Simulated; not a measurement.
# S2Ho2, PBE: a self-consistent calculation at fixed positions

Program: an electronic-structure code (development build), plane waves with its own PAW datasets. The cell matches entry 1538303 of the Crystallography Open Database, at 1.004 times its volume per atom.

## Input

Lengths are in Å, energies in eV and positions fractional. Keys for the starting density, mixing and convergence are left out.

```yaml
crystal:
  lattice:
    - [2.723022, 2.723022, 5.446044]
    - [-2.723022, 2.723022, 0.0]
    - [2.723022, 2.723022, 0.0]
  atoms:
    - { symbol: S, position: [0.0, 0.5, 0.5], spin: 0.0 }
    - { symbol: S, position: [0.5, 0.0, 0.5], spin: 0.0 }
    - { symbol: Ho, position: [0.0, 0.0, 0.0], spin: 4.0 }
    - { symbol: Ho, position: [0.5, 0.5, 0.0], spin: 4.0 }
kpoints:
  mp_grid: { grid: [4, 5, 6], shift: [0.0, 0.5, 0.5] }
magnetization:
  spin_polarized: true
scf:
  occupations: { method: fermi_dirac }
hamiltonian:
  pseudopotentials: { kind: paw }
  xc: pbe
basis:
  ecutwfc: 420
```

## Result

- Free energy: -24451.2592 eV per cell, -6112.8148 eV per atom (its zero depends on the PAW datasets)
- Energy extrapolated to zero smearing: -24451.1580 eV per cell
- Valence electrons: 54
- k-points at the start of the run: 60 (the crystal's symmetry wasn't imposed)
- Spin: collinear
- Total spin moment of the cell: about 6.7 μB

Electrons near each atom are the smooth valence density's integral over a sphere (radii in Å: S 1.32, Ho 1.40). The spheres may overlap, only waves up to 11 Å⁻¹ are summed, and the values aren't ionic charges. The spin moments are the program's own, from other spheres that don't overlap.

| Atom | Electrons | Spin moment, μB |
|---|---|---|
| S 1 | 5.56 | -0.01 |
| S 2 | 5.56 | -0.01 |
| Ho 3 | 19.04 | 3.39 |
| Ho 4 | 19.04 | 3.39 |

Long-wave Fourier components of the smooth valence density, as its integral over the cell times exp(-iG·r), in electrons:

| h k l | d, Å | Re | Im |
|---|---|---|---|
| 0 0 1 | 3.144 | 22.2 | 0.00 |
| 1 1 0 | 3.144 | 22.2 | 0.00 |
| 1 -1 0 | 3.144 | 22.2 | 0.00 |
| 2 0 1 | 3.144 | 22.2 | 0.00 |
| 1 1 1 | 2.723 | 29.7 | 0.00 |
| 1 -1 1 | 2.723 | 29.7 | 0.00 |
| 2 0 0 | 2.723 | 29.8 | 0.00 |
| 0 2 0 | 1.925 | 19.2 | 0.00 |
| 1 1 -1 | 1.925 | 19.2 | 0.00 |
| 1 -1 -1 | 1.925 | 19.2 | 0.00 |
| 2 0 2 | 1.925 | 19.2 | 0.00 |
| 3 1 1 | 1.925 | 19.2 | 0.00 |
| 3 -1 1 | 1.925 | 19.2 | 0.00 |
| 0 2 1 | 1.642 | 13.9 | 0.00 |

This state isn't known to be the ground state. An open f shell has many self-consistent states, and a run often ends in a higher one.
